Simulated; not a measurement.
# K, a composed functional: a self-consistent calculation at fixed positions

Program: an electronic-structure code (development build), plane waves with its own PAW datasets. The system is an isolated atom, molecule or cluster in a periodic box.

## Input

Lengths are in Å, energies in eV and positions fractional. Keys for the starting density, mixing and convergence are left out.

```yaml
crystal:
  lattice:
    - [8.890554, 0.0, 0.0]
    - [0.0, 10.135632, 0.0]
    - [0.0, 0.0, 9.234088]
  atoms:
    - { symbol: K, position: [0.146305, 0.300999, 0.557233] }
kpoints:
  mp_grid: { grid: [1, 1, 1], shift: [0.0, 0.0, 0.0] }
magnetization:
  spin_polarized: false
scf:
  occupations: { method: fermi_dirac }
  lower_state_search: "off"
hamiltonian:
  pseudopotentials: { kind: paw }
  xc: { exchange: r2scan, correlation: pbe }
basis:
  ecutwfc: 500
```

## Result

- Free energy: -1541.7462 eV per cell, -1541.7462 eV per atom (its zero depends on the PAW datasets)
- Energy extrapolated to zero smearing: -1541.6769 eV per cell
- Valence electrons: 9
- k-points at the start of the run: 1
- Spin: not polarised

Electrons near each atom are the smooth valence density's integral over a sphere (radii in Å: K 1.40). The spheres may overlap, only waves up to 11 Å⁻¹ are summed, and the values aren't ionic charges.

| Atom | Electrons |
|---|---|
| K 1 | 7.78 |

Long-wave Fourier components of the smooth valence density, as its integral over the cell times exp(-iG·r), in electrons:

| h k l | d, Å | Re | Im |
|---|---|---|---|
| 0 1 0 | 10.136 | -2.56 | -7.72 |
| 0 0 1 | 9.234 | -7.43 | 2.79 |
| 1 0 0 | 8.891 | 4.77 | -6.25 |
| 0 1 1 | 6.826 | 4.69 | 5.80 |
| 0 1 -1 | 6.826 | -0.29 | 7.45 |
| 1 1 0 | 6.684 | -7.00 | -2.41 |
| 1 -1 0 | 6.684 | 4.17 | 6.12 |
| 1 0 1 | 6.405 | -2.10 | 7.00 |
| 1 0 -1 | 6.405 | -6.20 | 3.88 |
| 1 1 1 | 5.414 | 6.97 | -0.20 |
| 1 1 -1 | 5.414 | 5.38 | 4.44 |
| 1 -1 1 | 5.414 | -5.71 | -4.01 |
| 1 -1 -1 | 5.414 | -1.65 | -6.78 |
| 0 2 0 | 5.068 | -5.51 | 4.11 |

This state isn't known to be the ground state.
